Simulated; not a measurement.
# K2Cd2Sb2C2, r2SCAN: a self-consistent calculation at fixed positions

Program: an electronic-structure code (development build), plane waves with its own PAW datasets. The cell is a known structure type with other elements put in, at an estimated volume. It was generated, and needn't be a real material.

## Input

Lengths are in Å, energies in eV and positions fractional. Keys for the starting density, mixing and convergence are left out.

```yaml
crystal:
  lattice:
    - [4.491264, 0.0, 0.0]
    - [0.0, 4.491264, 0.0]
    - [0.0, 0.0, 9.552958]
  atoms:
    - { symbol: K, position: [0.25, 0.25, 0.35865] }
    - { symbol: K, position: [0.75, 0.75, 0.64135] }
    - { symbol: Cd, position: [0.25, 0.75, 0.0] }
    - { symbol: Cd, position: [0.75, 0.25, 0.0] }
    - { symbol: Sb, position: [0.25, 0.25, 0.81486] }
    - { symbol: Sb, position: [0.75, 0.75, 0.18514] }
    - { symbol: C, position: [0.25, 0.75, 0.5] }
    - { symbol: C, position: [0.75, 0.25, 0.5] }
kpoints:
  mp_grid: { grid: [4, 4, 2], shift: [0.5, 0.5, 0.5] }
magnetization:
  spin_polarized: false
scf:
  occupations: { method: fermi_dirac, width: 0.1221 }
  lower_state_search: "off"
hamiltonian:
  pseudopotentials: { kind: paw }
  xc: r2scan
basis:
  ecutwfc: 500
```

## Result

- Free energy: -33111.4207 eV per cell, -4138.9276 eV per atom (its zero depends on the PAW datasets)
- Energy extrapolated to zero smearing: -33111.2197 eV per cell
- Valence electrons: 96
- k-points at the start of the run: 3
- Spin: not polarised

Electrons near each atom are the smooth valence density's integral over a sphere (radii in Å: K 1.40, Cd 1.40, Sb 1.40, C 1.06). The spheres may overlap, only waves up to 11 Å⁻¹ are summed, and the values aren't ionic charges.

| Atom | Electrons |
|---|---|
| K 1 | 7.97 |
| K 2 | 7.97 |
| Cd 3 | 18.80 |
| Cd 4 | 18.80 |
| Sb 5 | 13.11 |
| Sb 6 | 13.11 |
| C 7 | 3.07 |
| C 8 | 3.07 |

Long-wave Fourier components of the smooth valence density, as its integral over the cell times exp(-iG·r), in electrons:

| h k l | d, Å | Re | Im |
|---|---|---|---|
| 0 0 1 | 9.553 | 31.1 | 0.00 |
| 0 0 2 | 4.777 | 21.0 | 0.00 |
| 0 1 1 | 4.064 | 10.3 | 0.00 |
| 0 1 -1 | 4.064 | -10.3 | 0.00 |
| 1 0 1 | 4.064 | 10.3 | 0.00 |
| 1 0 -1 | 4.064 | -10.3 | 0.00 |
| 0 1 2 | 3.272 | 24.5 | 0.00 |
| 0 1 -2 | 3.272 | -24.5 | 0.00 |
| 1 0 2 | 3.272 | 24.5 | 0.00 |
| 1 0 -2 | 3.272 | -24.5 | 0.00 |
| 0 0 3 | 3.184 | 15.1 | 0.00 |
| 1 1 0 | 3.176 | 3.43 | 0.00 |
| 1 -1 0 | 3.176 | -3.43 | 0.00 |
| 1 1 1 | 3.014 | 21.9 | 0.00 |

This state isn't known to be the ground state.
